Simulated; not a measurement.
# Rh, PBE: a self-consistent calculation at fixed positions

Program: an electronic-structure code (development build), plane waves with its own PAW datasets. The system is an isolated atom, molecule or cluster in a periodic box.

## Input

Lengths are in Å, energies in eV and positions fractional. Keys for the starting density, mixing and convergence are left out.

```yaml
crystal:
  lattice:
    - [8.701268, 0.0, 0.0]
    - [0.0, 9.263329, 0.0]
    - [0.0, 0.0, 8.616181]
  atoms:
    - { symbol: Rh, position: [0.957192, 0.257685, 0.441301] }
kpoints:
  mp_grid: { grid: [1, 1, 1], shift: [0.0, 0.0, 0.0] }
magnetization:
  spin_polarized: false
scf:
  occupations: { method: fermi_dirac }
  lower_state_search: "off"
hamiltonian:
  pseudopotentials: { kind: paw }
  xc: pbe
basis:
  ecutwfc: 420
```

## Result

- Free energy: -6396.8994 eV per cell, -6396.8994 eV per atom (its zero depends on the PAW datasets)
- Energy extrapolated to zero smearing: -6396.6876 eV per cell
- Valence electrons: 17
- k-points at the start of the run: 1
- Spin: not polarised

Electrons near each atom are the smooth valence density's integral over a sphere (radii in Å: Rh 1.40). The spheres may overlap, only waves up to 11 Å⁻¹ are summed, and the values aren't ionic charges.

| Atom | Electrons |
|---|---|
| Rh 1 | 15.78 |

Long-wave Fourier components of the smooth valence density, as its integral over the cell times exp(-iG·r), in electrons:

| h k l | d, Å | Re | Im |
|---|---|---|---|
| 0 1 0 | 9.263 | -0.78 | -16.1 |
| 1 0 0 | 8.701 | 15.4 | 4.25 |
| 0 0 1 | 8.616 | -14.9 | -5.75 |
| 1 1 0 | 6.342 | 3.32 | -14.8 |
| 1 -1 0 | 6.342 | -4.73 | 14.4 |
| 0 1 1 | 6.309 | -4.78 | 14.4 |
| 0 1 -1 | 6.309 | 6.14 | 13.9 |
| 1 0 1 | 6.122 | -12.1 | -8.97 |
| 1 0 -1 | 6.122 | -15.0 | 1.50 |
| 1 1 1 | 5.108 | -7.97 | 11.9 |
| 1 1 -1 | 5.108 | 2.12 | 14.2 |
| 1 -1 1 | 5.108 | 9.08 | -11.1 |
| 1 -1 -1 | 5.108 | -0.74 | -14.3 |
| 0 2 0 | 4.632 | -13.8 | 1.34 |

This state isn't known to be the ground state.
